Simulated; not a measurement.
# Ag3Ir3Ge3, PBE with spin-orbit coupling: a self-consistent calculation at fixed positions

Program: an electronic-structure code (development build), plane waves with its own PAW datasets. The cell is a known structure type with other elements put in, at an estimated volume. It was generated, and needn't be a real material.

## Input

Lengths are in Å, energies in eV and positions fractional. Keys for the starting density, mixing and convergence are left out.

```yaml
crystal:
  lattice:
    - [6.504759, 0.0, 0.0]
    - [-3.252379, 5.633287, 0.0]
    - [0.0, 0.0, 3.764798]
  atoms:
    - { symbol: Ag, position: [0.0, 0.0, 0.0] }
    - { symbol: Ir, position: [0.5867, 0.0, 0.0] }
    - { symbol: Ir, position: [0.4133, 0.4133, 0.0] }
    - { symbol: Ir, position: [0.0, 0.5867, 0.0] }
    - { symbol: Ge, position: [0.2467, 0.0, 0.5] }
    - { symbol: Ge, position: [0.7533, 0.7533, 0.5] }
    - { symbol: Ge, position: [0.0, 0.2467, 0.5] }
    - { symbol: Ag, position: [0.3333, 0.6667, 0.5] }
    - { symbol: Ag, position: [0.6667, 0.3333, 0.5] }
kpoints:
  mp_grid: { grid: [3, 3, 5], shift: [0.0, 0.0, 0.0] }
magnetization:
  noncollinear: true
  spin_orbit: true
scf:
  occupations: { method: fermi_dirac }
hamiltonian:
  pseudopotentials: { kind: paw_fr }
  xc: pbe
basis:
  ecutwfc: 420
```

## Result

- Free energy: -71558.2507 eV per cell, -7950.9167 eV per atom (its zero depends on the PAW datasets)
- Energy extrapolated to zero smearing: -71558.1514 eV per cell
- Valence electrons: 150
- k-points at the start of the run: 12
- Spin: spinor wavefunctions, with every site's spin moment under 0.01 μB

Electrons near each atom are the smooth valence density's integral over a sphere (radii in Å: Ag 1.40, Ir 1.40, Ge 1.40). The spheres may overlap, only waves up to 11 Å⁻¹ are summed, and the values aren't ionic charges.

| Atom | Electrons |
|---|---|
| Ag 1 | 18.82 |
| Ir 2 | 15.81 |
| Ir 3 | 15.81 |
| Ir 4 | 15.81 |
| Ge 5 | 13.17 |
| Ge 6 | 13.17 |
| Ge 7 | 13.17 |
| Ag 8 | 18.54 |
| Ag 9 | 18.54 |

Long-wave Fourier components of the smooth valence density, as its integral over the cell times exp(-iG·r), in electrons:

| h k l | d, Å | Re | Im |
|---|---|---|---|
| 0 1 0 | 5.633 | 2.49 | 0.00 |
| 1 0 0 | 5.633 | 2.49 | 0.00 |
| 1 -1 0 | 5.633 | 2.47 | 0.00 |
| 0 0 1 | 3.765 | -10.8 | 0.00 |
| 1 1 0 | 3.252 | 16.9 | 0.95 |
| 2 -1 0 | 3.252 | 16.9 | -0.95 |
| 1 -2 0 | 3.252 | 16.9 | 0.95 |
| 0 1 1 | 3.130 | 8.28 | 0.00 |
| 0 1 -1 | 3.130 | 8.28 | 0.00 |
| 1 0 1 | 3.130 | 8.28 | 0.00 |
| 1 0 -1 | 3.130 | 8.28 | 0.00 |
| 1 -1 1 | 3.130 | 8.29 | 0.00 |
| 1 -1 -1 | 3.130 | 8.29 | 0.00 |
| 0 2 0 | 2.817 | 8.66 | 0.00 |

This state isn't known to be the ground state.
